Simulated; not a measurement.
# Se2DyRb, r2SCAN: a self-consistent calculation at fixed positions

Program: an electronic-structure code (development build), plane waves with its own PAW datasets. The cell is a known structure type with other elements put in, then strained and with its atoms displaced. It was generated, and needn't be a real material.

## Input

Lengths are in Å, energies in eV and positions fractional. Keys for the starting density, mixing and convergence are left out.

```yaml
crystal:
  lattice:
    - [2.075454, 3.649078, -0.033443]
    - [-2.10337, 3.665196, -0.005854]
    - [-0.041505, -2.479876, 7.753053]
  atoms:
    - { symbol: Se, position: [0.199943, 0.21799, 0.707182] }
    - { symbol: Se, position: [0.75696, 0.770745, 0.295337] }
    - { symbol: Dy, position: [0.50736, 0.459872, 0.492619] }
    - { symbol: Rb, position: [0.000268, 0.04026, 0.996452] }
kpoints:
  mp_grid: { grid: [5, 5, 3], shift: [0.5, 0.0, 0.5] }
magnetization:
  spin_polarized: false
scf:
  occupations: { method: gaussian, width: 0.1411 }
  lower_state_search: standard
hamiltonian:
  pseudopotentials: { kind: paw }
  xc: r2scan
basis:
  ecutwfc: 500
```

## Result

- Free energy: -24855.0574 eV per cell, -6213.7643 eV per atom (its zero depends on the PAW datasets)
- Energy extrapolated to zero smearing: -24854.9920 eV per cell
- Valence electrons: 61
- k-points at the start of the run: 38
- Spin: not polarised

Electrons near each atom are the smooth valence density's integral over a sphere (radii in Å: Se 1.40, Dy 1.40, Rb 1.40). The spheres may overlap, only waves up to 11 Å⁻¹ are summed, and the values aren't ionic charges.

| Atom | Electrons |
|---|---|
| Se 1 | 15.13 |
| Se 2 | 15.16 |
| Dy 3 | 17.73 |
| Rb 4 | 7.51 |

Long-wave Fourier components of the smooth valence density, as its integral over the cell times exp(-iG·r), in electrons:

| h k l | d, Å | Re | Im |
|---|---|---|---|
| 0 0 1 | 7.739 | -18.7 | -0.59 |
| 0 0 2 | 3.870 | -1.56 | 1.93 |
| 1 1 -1 | 3.618 | -10.6 | -3.95 |
| 0 1 0 | 3.600 | -4.59 | -4.65 |
| 1 0 0 | 3.564 | -4.56 | 1.24 |
| 1 1 0 | 3.477 | -3.93 | -2.26 |
| 1 0 -1 | 3.469 | -4.92 | -4.80 |
| 0 1 -1 | 3.467 | -5.53 | 0.47 |
| 1 1 -2 | 3.109 | 38.6 | 4.26 |
| 0 1 1 | 3.092 | 36.7 | 3.32 |
| 1 0 1 | 3.046 | 36.7 | 2.62 |
| 1 0 -2 | 2.877 | -0.44 | 2.71 |
| 1 1 1 | 2.858 | 4.24 | -1.94 |
| 0 1 -2 | 2.856 | -0.23 | -2.68 |

This state isn't known to be the ground state.
